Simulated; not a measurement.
# B2O6Hg2Cd2, r2SCAN: a self-consistent calculation at fixed positions

Program: an electronic-structure code (development build), plane waves with its own PAW datasets. The cell is a known structure type with other elements put in, then strained and with its atoms displaced. It was generated, and needn't be a real material.

## Input

Lengths are in Å, energies in eV and positions fractional. Keys for the starting density, mixing and convergence are left out.

```yaml
crystal:
  lattice:
    - [2.159883, 4.34614, 2.848738]
    - [6.614441, 0.016247, -0.000554]
    - [-0.034889, 0.093425, -5.627033]
  atoms:
    - { symbol: B, position: [0.130642, 0.761089, 0.877116] }
    - { symbol: B, position: [0.813899, 0.241285, 0.050984] }
    - { symbol: O, position: [0.341319, 0.849044, 0.859991] }
    - { symbol: O, position: [0.659128, 0.175252, 0.157391] }
    - { symbol: O, position: [0.284269, 0.686703, 0.241366] }
    - { symbol: O, position: [0.717034, 0.317308, 0.776254] }
    - { symbol: Hg, position: [0.420912, 0.318732, 0.337928] }
    - { symbol: Hg, position: [0.550141, 0.661678, 0.62829] }
    - { symbol: Cd, position: [0.106515, 0.223183, 0.733078] }
    - { symbol: Cd, position: [0.886006, 0.740107, 0.31048] }
    - { symbol: O, position: [0.012118, 0.320451, 0.280767] }
    - { symbol: O, position: [0.98036, 0.655932, 0.712543] }
kpoints:
  mp_grid: { grid: [4, 3, 4], shift: [0.0, 0.0, 0.0] }
magnetization:
  spin_polarized: false
scf:
  occupations: { method: tetrahedron }
  lower_state_search: "off"
hamiltonian:
  pseudopotentials: { kind: paw }
  xc: r2scan
basis:
  ecutwfc: 500
```

## Result

- Free energy: -47911.2975 eV per cell, -3992.6081 eV per atom (its zero depends on the PAW datasets)
- Valence electrons: 122
- k-points at the start of the run: 26
- Spin: not polarised

Electrons near each atom are the smooth valence density's integral over a sphere (radii in Å: B 1.15, O 0.95, Hg 1.40, Cd 1.40). The spheres may overlap, only waves up to 11 Å⁻¹ are summed, and the values aren't ionic charges.

| Atom | Electrons |
|---|---|
| B 1 | 4.05 |
| B 2 | 4.56 |
| O 3 | 5.70 |
| O 4 | 5.81 |
| O 5 | 5.77 |
| O 6 | 5.95 |
| Hg 7 | 18.85 |
| Hg 8 | 19.05 |
| Cd 9 | 18.63 |
| Cd 10 | 18.63 |
| O 11 | 5.77 |
| O 12 | 5.95 |

Long-wave Fourier components of the smooth valence density, as its integral over the cell times exp(-iG·r), in electrons:

| h k l | d, Å | Re | Im |
|---|---|---|---|
| 0 1 0 | 5.938 | -18.5 | -1.60 |
| 0 0 1 | 4.756 | -19.1 | -0.86 |
| 1 0 -1 | 4.719 | 0.23 | -4.68 |
| 1 1 0 | 4.638 | -4.48 | -2.94 |
| 1 0 0 | 4.388 | 0.69 | -1.47 |
| 1 1 -1 | 4.233 | -38.3 | -6.09 |
| 0 1 1 | 4.218 | 13.9 | -3.91 |
| 0 1 -1 | 3.353 | 10.4 | -8.72 |
| 1 -1 -1 | 3.320 | -6.01 | 0.20 |
| 1 2 0 | 3.198 | -2.17 | -3.30 |
| 0 2 0 | 2.969 | -56.3 | -7.60 |
| 1 -1 0 | 2.960 | 15.8 | -2.00 |
| 1 2 -1 | 2.846 | 6.10 | 5.45 |
| 0 2 1 | 2.829 | 23.0 | 9.47 |

This state isn't known to be the ground state.
